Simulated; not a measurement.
# Si4Gd4Co2, PBE: a self-consistent calculation at fixed positions

Program: an electronic-structure code (development build), plane waves with its own PAW datasets. The cell is strained, with displaced atoms. It was generated, and needn't be a real material.

## Input

Lengths are in Å, energies in eV and positions fractional. Keys for the starting density, mixing and convergence are left out.

```yaml
crystal:
  lattice:
    - [0.03096, 4.239741, 0.051908]
    - [5.325285, -2.080591, 0.016761]
    - [-0.439778, 2.007231, -8.677472]
  atoms:
    - { symbol: Si, position: [0.357421, 0.276782, 0.55615] }
    - { symbol: Si, position: [0.675818, 0.768356, 0.433825] }
    - { symbol: Gd, position: [0.205683, 0.274179, 0.873025] }
    - { symbol: Gd, position: [0.798794, 0.754202, 0.081145] }
    - { symbol: Gd, position: [0.994341, 0.656392, 0.673287] }
    - { symbol: Gd, position: [0.006893, 0.340979, 0.307507] }
    - { symbol: Co, position: [0.304983, 0.941371, 0.375718] }
    - { symbol: Co, position: [0.772375, 0.087481, 0.617446] }
    - { symbol: Si, position: [0.48843, 0.890475, 0.876649] }
    - { symbol: Si, position: [0.56508, 0.191714, 0.140139] }
kpoints:
  mp_grid: { grid: [5, 4, 2], shift: [0.0, 0.0, 0.0] }
magnetization:
  spin_polarized: false
scf:
  occupations: { method: fermi_dirac }
  lower_state_search: "off"
hamiltonian:
  pseudopotentials: { kind: paw }
  xc: pbe
basis:
  ecutwfc: 420
```

## Result

- Free energy: -50102.2290 eV per cell, -5010.2229 eV per atom (its zero depends on the PAW datasets)
- Energy extrapolated to zero smearing: -50100.6155 eV per cell
- Valence electrons: 122
- k-points at the start of the run: 22
- Spin: not polarised

Electrons near each atom are the smooth valence density's integral over a sphere (radii in Å: Si 1.40, Gd 1.40, Co 1.39). The spheres may overlap, only waves up to 11 Å⁻¹ are summed, and the values aren't ionic charges.

| Atom | Electrons |
|---|---|
| Si 1 | 3.53 |
| Si 2 | 3.48 |
| Gd 3 | 15.93 |
| Gd 4 | 15.90 |
| Gd 5 | 15.92 |
| Gd 6 | 16.01 |
| Co 7 | 16.81 |
| Co 8 | 16.82 |
| Si 9 | 3.41 |
| Si 10 | 3.46 |

Long-wave Fourier components of the smooth valence density, as its integral over the cell times exp(-iG·r), in electrons:

| h k l | d, Å | Re | Im |
|---|---|---|---|
| 0 0 1 | 8.697 | -12.9 | 2.01 |
| 0 1 0 | 5.331 | 12.5 | -3.31 |
| 0 1 -1 | 4.672 | -15.4 | 5.27 |
| 0 1 1 | 4.428 | -8.67 | 0.64 |
| 0 0 2 | 4.349 | -6.88 | 0.12 |
| 1 0 0 | 3.897 | 24.2 | 1.38 |
| 1 -1 0 | 3.825 | -3.88 | 4.10 |
| 1 -1 1 | 3.824 | 26.6 | 4.63 |
| 1 0 1 | 3.821 | -6.33 | 5.98 |
| 0 1 -2 | 3.473 | -9.90 | 6.65 |
| 1 0 -1 | 3.339 | 0.97 | -3.24 |
| 0 1 2 | 3.275 | 28.4 | 8.77 |
| 1 -1 -1 | 3.249 | 31.0 | -5.04 |
| 1 -1 2 | 3.247 | 11.9 | -3.71 |

This state isn't known to be the ground state.
